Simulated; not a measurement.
# TaAl3, PBE: a self-consistent calculation at fixed positions

Program: an electronic-structure code (development build), plane waves with its own PAW datasets. The cell is strained, with displaced atoms. It was generated, and needn't be a real material.

## Input

Lengths are in Å, energies in eV and positions fractional. Keys for the starting density, mixing and convergence are left out.

```yaml
crystal:
  lattice:
    - [-0.078547, 3.942378, -0.051128]
    - [3.96111, -0.078547, -0.020986]
    - [1.964611, 1.988752, -4.405787]
  atoms:
    - { symbol: Ta, position: [0.472212, 0.437218, 0.042495] }
    - { symbol: Al, position: [0.975594, 0.985105, 0.997026] }
    - { symbol: Al, position: [0.782196, 0.216804, 0.496003] }
    - { symbol: Al, position: [0.232745, 0.70408, 0.521295] }
kpoints:
  mp_grid: { grid: [5, 5, 4], shift: [0.5, 0.0, 0.5] }
magnetization:
  spin_polarized: false
scf:
  occupations: { method: cold, width: 0.0569 }
  lower_state_search: "off"
hamiltonian:
  pseudopotentials: { kind: paw }
  xc: pbe
basis:
  ecutwfc: 420
```

## Result

- Free energy: -11545.6154 eV per cell, -2886.4038 eV per atom (its zero depends on the PAW datasets)
- Energy extrapolated to zero smearing: -11545.6155 eV per cell
- Valence electrons: 22
- k-points at the start of the run: 50
- Spin: not polarised

Electrons near each atom are the smooth valence density's integral over a sphere (radii in Å: Ta 1.40, Al 1.40). The spheres may overlap, only waves up to 11 Å⁻¹ are summed, and the values aren't ionic charges.

| Atom | Electrons |
|---|---|
| Ta 1 | 11.20 |
| Al 2 | 2.24 |
| Al 3 | 2.23 |
| Al 4 | 2.21 |

Long-wave Fourier components of the smooth valence density, as its integral over the cell times exp(-iG·r), in electrons:

| h k l | d, Å | Re | Im |
|---|---|---|---|
| 0 0 1 | 4.368 | 7.46 | -2.28 |
| 1 0 1 | 3.627 | -7.22 | 0.94 |
| 0 1 1 | 3.621 | -7.08 | -0.94 |
| 0 1 0 | 3.590 | -6.47 | -3.02 |
| 1 0 0 | 3.556 | -6.54 | -1.25 |
| 1 -1 0 | 2.850 | 5.66 | -1.07 |
| 1 1 1 | 2.738 | 5.22 | 1.74 |
| 1 -1 1 | 2.399 | 4.41 | -2.28 |
| 1 -1 -1 | 2.375 | 4.80 | 0.19 |
| 1 0 2 | 2.372 | -4.22 | 1.65 |
| 0 1 2 | 2.359 | -4.41 | 0.65 |
| 1 1 2 | 2.348 | 4.65 | 0.17 |
| 0 1 -1 | 2.333 | -3.43 | -2.74 |
| 1 0 -1 | 2.313 | -3.92 | -1.84 |

This state isn't known to be the ground state.
